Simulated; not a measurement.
# S2CoMn, CAM-B3LYP: a self-consistent calculation at fixed positions

Program: an electronic-structure code (development build), plane waves with its own PAW datasets. The cell is a known structure type with other elements put in, at an estimated volume. It was generated, and needn't be a real material.

## Input

Lengths are in Å, energies in eV and positions fractional. Keys for the starting density, mixing and convergence are left out.

```yaml
crystal:
  lattice:
    - [1.72576374, 2.98910998, 0.0]
    - [-1.72576374, 2.98910998, 0.0]
    - [0.0, -1.99273666, 6.17415973]
  atoms:
    - { symbol: S, position: [0.735, 0.735, 0.205], spin: 0.0 }
    - { symbol: S, position: [0.2579, 0.2579, 0.7737], spin: 0.0 }
    - { symbol: Co, position: [0.8517, 0.8517, 0.5551], spin: 3.0 }
    - { symbol: Mn, position: [0.0, 0.0, 0.0], spin: 4.5 }
kpoints:
  mp_grid: { grid: [6, 6, 3], shift: [0, 0, 0] }
magnetization:
  spin_polarized: true
scf:
  occupations: { method: fermi_dirac }
hamiltonian:
  pseudopotentials: { kind: paw }
  xc: cam_b3lyp
basis:
  ecutwfc: 420
```

## Result

- Free energy: -10854.6102 eV per cell, -2713.6526 eV per atom (its zero depends on the PAW datasets)
- Energy extrapolated to zero smearing: -10854.6102 eV per cell
- Valence electrons: 44
- k-points at the start of the run: 34
- Spin: collinear
- Total spin moment of the cell: about 2.0 μB

Electrons near each atom are the smooth valence density's integral over a sphere (radii in Å: S 1.32, Co 1.39, Mn 1.40). The spheres may overlap, only waves up to 11 Å⁻¹ are summed, and the values aren't ionic charges. The spin moments are the program's own, from other spheres that don't overlap.

| Atom | Electrons | Spin moment, μB |
|---|---|---|
| S 1 | 5.72 | 0.05 |
| S 2 | 5.69 | -0.05 |
| Co 3 | 16.43 | -2.34 |
| Mn 4 | 14.49 | 4.09 |

Long-wave Fourier components of the smooth valence density, as its integral over the cell times exp(-iG·r), in electrons:

| h k l | d, Å | Re | Im |
|---|---|---|---|
| 0 0 1 | 6.174 | 0.98 | 5.32 |
| 0 0 2 | 3.087 | 15.1 | -8.83 |
| 0 1 0 | 2.951 | 17.3 | 9.94 |
| 1 0 0 | 2.951 | 17.3 | 9.94 |
| 1 1 -1 | 2.951 | 17.3 | -9.94 |
| 0 1 -1 | 2.845 | 1.65 | -11.4 |
| 1 0 -1 | 2.845 | 1.65 | -11.4 |
| 1 1 0 | 2.845 | 1.65 | 11.4 |
| 1 1 -2 | 2.511 | 3.31 | 5.91 |
| 0 1 1 | 2.511 | 3.31 | -5.91 |
| 1 0 1 | 2.511 | 3.31 | -5.91 |
| 0 1 -2 | 2.326 | 7.08 | 10.8 |
| 1 0 -2 | 2.326 | 7.08 | 10.8 |
| 1 1 1 | 2.326 | 7.08 | -10.8 |

This state isn't known to be the ground state. A hybrid can settle in a wrong state on a partly filled d or f shell, so these values are doubtful.
